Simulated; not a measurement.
# LaBiReO6MgSr2, a composed functional: a self-consistent calculation at fixed positions

Program: an electronic-structure code (development build), plane waves with its own PAW datasets. The cell is a stack of two films. It was generated, and needn't be a real material.

## Input

Lengths are in Å, energies in eV and positions fractional. Keys for the starting density, mixing and convergence are left out.

```yaml
crystal:
  lattice:
    - [5.200698, -0.013877, 0.022229]
    - [2.604284, -4.548795, -0.025345]
    - [0.040156, 0.076058, 9.246726]
  atoms:
    - { symbol: La, position: [0.35324, 0.417415, 0.10316] }
    - { symbol: Bi, position: [0.028283, 0.055192, 0.25359] }
    - { symbol: Re, position: [0.617071, 0.792884, 0.881651] }
    - { symbol: O, position: [0.08498, 0.346517, 0.45832] }
    - { symbol: O, position: [0.072987, 0.848959, 0.451284] }
    - { symbol: O, position: [0.431191, 0.652829, 0.74529] }
    - { symbol: O, position: [0.443716, 0.144171, 0.722454] }
    - { symbol: Mg, position: [0.268403, 0.463026, 0.596756] }
    - { symbol: O, position: [0.604452, 0.311503, 0.427928] }
    - { symbol: O, position: [0.883591, 0.672206, 0.736492] }
    - { symbol: Sr, position: [0.909033, 0.17599, 0.72333] }
    - { symbol: Sr, position: [0.580678, 0.820642, 0.444041] }
kpoints:
  mp_grid: { grid: [4, 4, 2], shift: [0.5, 0.5, 0.5] }
magnetization:
  spin_polarized: false
scf:
  occupations: { method: fermi_dirac }
  lower_state_search: "off"
hamiltonian:
  pseudopotentials: { kind: paw }
  xc: { exchange: { pbe: 0.9, rpbe: 0.1 }, correlation: lyp }
basis:
  ecutwfc: 420
```

## Result

- Free energy: -41907.2527 eV per cell, -3492.2711 eV per atom (its zero depends on the PAW datasets)
- Energy extrapolated to zero smearing: -41907.0418 eV per cell
- Valence electrons: 107
- k-points at the start of the run: 16
- Spin: not polarised

Electrons near each atom are the smooth valence density's integral over a sphere (radii in Å: La 1.40, Bi 1.40, Re 1.40, O 0.95, Mg 1.40, Sr 1.40). The spheres may overlap, only waves up to 11 Å⁻¹ are summed, and the values aren't ionic charges.

| Atom | Electrons |
|---|---|
| La 1 | 8.14 |
| Bi 2 | 12.91 |
| Re 3 | 13.88 |
| O 4 | 5.59 |
| O 5 | 5.62 |
| O 6 | 5.68 |
| O 7 | 5.66 |
| Mg 8 | 10.03 |
| O 9 | 5.52 |
| O 10 | 5.77 |
| Sr 11 | 8.11 |
| Sr 12 | 8.10 |

Long-wave Fourier components of the smooth valence density, as its integral over the cell times exp(-iG·r), in electrons:

| h k l | d, Å | Re | Im |
|---|---|---|---|
| 0 0 1 | 9.246 | -18.4 | 12.6 |
| 0 0 2 | 4.623 | -9.66 | 6.54 |
| 0 1 0 | 4.541 | 1.13 | 1.53 |
| 1 1 0 | 4.520 | -0.32 | 0.96 |
| 1 0 0 | 4.506 | -3.54 | -3.43 |
| 0 1 -1 | 4.103 | 12.7 | 15.7 |
| 1 0 1 | 4.076 | -14.9 | -6.42 |
| 1 1 -1 | 4.062 | -3.25 | 10.5 |
| 1 1 1 | 4.060 | -5.23 | -20.7 |
| 0 1 1 | 4.050 | -7.45 | -1.75 |
| 1 0 -1 | 4.026 | -1.73 | 19.6 |
| 0 1 -2 | 3.266 | 2.66 | -9.01 |
| 1 0 2 | 3.252 | -24.5 | -7.99 |
| 1 1 -2 | 3.233 | -25.0 | 13.3 |

This state isn't known to be the ground state.
